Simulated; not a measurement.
# Dy2F6Au2Si2Nd, a composed functional: a self-consistent calculation at fixed positions

Program: an electronic-structure code (development build), plane waves with its own PAW datasets. The cell is a stack of two films. It was generated, and needn't be a real material.

## Input

Lengths are in Å, energies in eV and positions fractional. Keys for the starting density, mixing and convergence are left out.

```yaml
crystal:
  lattice:
    - [4.284187, -0.15234, -0.039351]
    - [0.15234, -4.352399, -0.054983]
    - [-0.127972, 0.178806, 14.038594]
  atoms:
    - { symbol: Dy, position: [0.001617, 0.719811, 0.066722] }
    - { symbol: Dy, position: [0.001531, 0.765844, 0.363665] }
    - { symbol: F, position: [0.952116, 0.251604, 0.077469] }
    - { symbol: F, position: [0.998603, 0.281574, 0.379801] }
    - { symbol: F, position: [0.524559, 0.761649, 0.067284] }
    - { symbol: F, position: [0.541605, 0.804248, 0.377396] }
    - { symbol: F, position: [0.982975, 0.745194, 0.226596] }
    - { symbol: F, position: [0.002525, 0.75829, 0.536445] }
    - { symbol: Au, position: [0.560203, 0.325648, 0.653003] }
    - { symbol: Au, position: [0.077724, 0.765042, 0.673763] }
    - { symbol: Si, position: [0.019719, 0.314873, 0.922864] }
    - { symbol: Si, position: [0.092027, 0.370317, 0.775657] }
    - { symbol: Nd, position: [0.542014, 0.788313, 0.852517] }
kpoints:
  mp_grid: { grid: [4, 4, 2], shift: [0.0, 0.0, 0.0] }
magnetization:
  spin_polarized: false
scf:
  occupations: { method: fermi_dirac }
  lower_state_search: "off"
hamiltonian:
  pseudopotentials: { kind: paw }
  xc:
    exchange: { pbe: { weight: 1.0, kappa: 0.901, mu: 0.2386 } }
    correlation: pbe
basis:
  ecutwfc: 420
```

## Result

- Free energy: -61126.3518 eV per cell, -4702.0271 eV per atom (its zero depends on the PAW datasets)
- Energy extrapolated to zero smearing: -61125.2966 eV per cell
- Valence electrons: 142
- k-points at the start of the run: 20
- Spin: not polarised

Electrons near each atom are the smooth valence density's integral over a sphere (radii in Å: Dy 1.40, F 0.96, Au 1.40, Si 1.40, Nd 1.40). The spheres may overlap, only waves up to 11 Å⁻¹ are summed, and the values aren't ionic charges.

| Atom | Electrons |
|---|---|
| Dy 1 | 18.20 |
| Dy 2 | 18.31 |
| F 3 | 6.76 |
| F 4 | 6.74 |
| F 5 | 6.76 |
| F 6 | 6.77 |
| F 7 | 6.81 |
| F 8 | 6.74 |
| Au 9 | 17.73 |
| Au 10 | 18.10 |
| Si 11 | 3.55 |
| Si 12 | 3.75 |
| Nd 13 | 11.50 |

Long-wave Fourier components of the smooth valence density, as its integral over the cell times exp(-iG·r), in electrons:

| h k l | d, Å | Re | Im |
|---|---|---|---|
| 0 0 1 | 14.034 | -5.49 | 4.30 |
| 0 0 2 | 7.017 | -2.44 | -12.8 |
| 0 0 3 | 4.678 | 41.6 | -30.5 |
| 0 1 0 | 4.343 | -5.66 | 49.9 |
| 1 0 0 | 4.276 | 37.6 | 4.28 |
| 0 1 -1 | 4.178 | -15.6 | 8.02 |
| 0 1 1 | 4.121 | 14.0 | -1.75 |
| 1 0 -1 | 4.110 | -6.88 | 29.0 |
| 1 0 1 | 4.071 | 1.03 | -24.0 |
| 0 1 -2 | 3.734 | 5.95 | -7.70 |
| 1 0 -2 | 3.679 | 7.33 | 7.36 |
| 0 1 2 | 3.653 | -5.36 | 11.4 |
| 1 0 2 | 3.624 | 4.72 | -1.42 |
| 0 0 4 | 3.508 | -41.4 | -11.9 |

This state isn't known to be the ground state.
